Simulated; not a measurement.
# Ge12Pt12Se12, r2SCAN: a self-consistent calculation at fixed positions

Program: an electronic-structure code (development build), plane waves with its own PAW datasets. The cell is a slab in vacuum. It was generated, and needn't be a real material.

## Input

Lengths are in Å, energies in eV and positions fractional. Keys for the starting density, mixing and convergence are left out.

```yaml
crystal:
  lattice:
    - [5.893863, 0.0, 0.0]
    - [0.541331, -8.427756, 0.0]
    - [0.0, 0.0, 24.10727]
  atoms:
    - { symbol: Ge, position: [0.347578, 0.321214, 0.143672] }
    - { symbol: Ge, position: [0.326249, 0.84349, 0.310834] }
    - { symbol: Ge, position: [0.287495, 0.353939, 0.472703] }
    - { symbol: Ge, position: [0.625011, 0.198087, 0.018293] }
    - { symbol: Ge, position: [0.583941, 0.714127, 0.184266] }
    - { symbol: Ge, position: [0.555746, 0.226822, 0.346753] }
    - { symbol: Ge, position: [0.104979, 0.057635, 0.061817] }
    - { symbol: Ge, position: [0.064379, 0.574899, 0.228142] }
    - { symbol: Ge, position: [0.045935, 0.097532, 0.390076] }
    - { symbol: Ge, position: [0.863653, 0.454284, 0.101942] }
    - { symbol: Ge, position: [0.827142, 0.970249, 0.265097] }
    - { symbol: Ge, position: [0.799202, 0.485806, 0.427458] }
    - { symbol: Pt, position: [0.979321, 0.703934, 0.142219] }
    - { symbol: Pt, position: [0.950859, 0.227772, 0.30787] }
    - { symbol: Pt, position: [0.923052, 0.743845, 0.470688] }
    - { symbol: Pt, position: [0.960957, 0.195685, 0.144158] }
    - { symbol: Pt, position: [0.929532, 0.71978, 0.311864] }
    - { symbol: Pt, position: [0.897221, 0.23392, 0.474556] }
    - { symbol: Pt, position: [0.470494, 0.448574, 0.062331] }
    - { symbol: Pt, position: [0.445175, 0.970006, 0.224779] }
    - { symbol: Pt, position: [0.419972, 0.479348, 0.389916] }
    - { symbol: Pt, position: [0.505055, 0.944122, 0.061053] }
    - { symbol: Pt, position: [0.462747, 0.45966, 0.227154] }
    - { symbol: Pt, position: [0.435984, 0.984134, 0.391919] }
    - { symbol: Se, position: [0.59467, 0.084054, 0.145145] }
    - { symbol: Se, position: [0.558468, 0.609883, 0.309752] }
    - { symbol: Se, position: [0.524224, 0.126568, 0.475722] }
    - { symbol: Se, position: [0.356861, 0.702769, 0.103907] }
    - { symbol: Se, position: [0.332996, 0.223915, 0.267549] }
    - { symbol: Se, position: [0.289539, 0.735883, 0.433358] }
    - { symbol: Se, position: [0.874808, 0.816887, 0.063784] }
    - { symbol: Se, position: [0.849096, 0.342785, 0.227504] }
    - { symbol: Se, position: [0.807876, 0.856369, 0.39347] }
    - { symbol: Se, position: [0.122186, 0.447756, 0.023236] }
    - { symbol: Se, position: [0.082376, 0.964833, 0.187268] }
    - { symbol: Se, position: [0.04929, 0.483051, 0.351209] }
kpoints:
  mp_grid: { grid: [3, 2, 1], shift: [0.5, 0.5, 0.0] }
magnetization:
  spin_polarized: false
scf:
  occupations: { method: fermi_dirac, width: 0.0227 }
  lower_state_search: "off"
hamiltonian:
  pseudopotentials: { kind: paw }
  xc: r2scan
basis:
  ecutwfc: 500
```

## Result

- Free energy: -267816.7666 eV per cell, -7439.3546 eV per atom (its zero depends on the PAW datasets)
- Energy extrapolated to zero smearing: -267816.7465 eV per cell
- Valence electrons: 576
- k-points at the start of the run: 3
- Spin: not polarised

Electrons near each atom are the smooth valence density's integral over a sphere (radii in Å: Ge 1.40, Pt 1.40, Se 1.40). The spheres may overlap, only waves up to 11 Å⁻¹ are summed, and the values aren't ionic charges.

| Atom | Electrons |
|---|---|
| Ge 1 | 13.24 |
| Ge 2 | 13.28 |
| Ge 3 | 13.05 |
| Ge 4 | 12.70 |
| Ge 5 | 13.21 |
| Ge 6 | 13.28 |
| Ge 7 | 12.95 |
| Ge 8 | 13.33 |
| Ge 9 | 13.29 |
| Ge 10 | 13.24 |
| Ge 11 | 13.24 |
| Ge 12 | 13.20 |
| Pt 13 | 17.61 |
| Pt 14 | 17.58 |
| Pt 15 | 17.20 |
| Pt 16 | 17.57 |
| Pt 17 | 17.56 |
| Pt 18 | 17.11 |
| Pt 19 | 17.39 |
| Pt 20 | 17.57 |
| Pt 21 | 17.51 |
| Pt 22 | 17.25 |
| Pt 23 | 17.45 |
| Pt 24 | 17.46 |
| Se 25 | 15.55 |
| Se 26 | 15.54 |
| Se 27 | 15.33 |
| Se 28 | 15.45 |
| Se 29 | 15.55 |
| Se 30 | 15.29 |
| Se 31 | 15.56 |
| Se 32 | 15.70 |
| Se 33 | 15.75 |
| Se 34 | 15.24 |
| Se 35 | 15.64 |
| Se 36 | 15.64 |

Long-wave Fourier components of the smooth valence density, as its integral over the cell times exp(-iG·r), in electrons:

| h k l | d, Å | Re | Im |
|---|---|---|---|
| 0 0 1 | 24.107 | -11.3 | -370 |
| 0 0 2 | 12.054 | -7.02 | 1.02 |
| 0 1 0 | 8.428 | -2.24 | -18.0 |
| 0 0 3 | 8.036 | -10.4 | -120 |
| 0 1 1 | 7.956 | 1.32 | 1.45 |
| 0 1 -1 | 7.956 | 2.58 | 0.36 |
| 0 1 2 | 6.907 | -2.84 | -20.8 |
| 0 1 -2 | 6.907 | 0.71 | -4.62 |
| 0 0 4 | 6.027 | -8.98 | 0.24 |
| 1 0 0 | 5.882 | 1.97 | 2.65 |
| 0 1 3 | 5.816 | 3.84 | 4.17 |
| 0 1 -3 | 5.816 | -24.3 | 6.23 |
| 1 0 1 | 5.714 | -8.06 | -4.93 |
| 1 0 -1 | 5.714 | -8.77 | -2.95 |

This state isn't known to be the ground state.
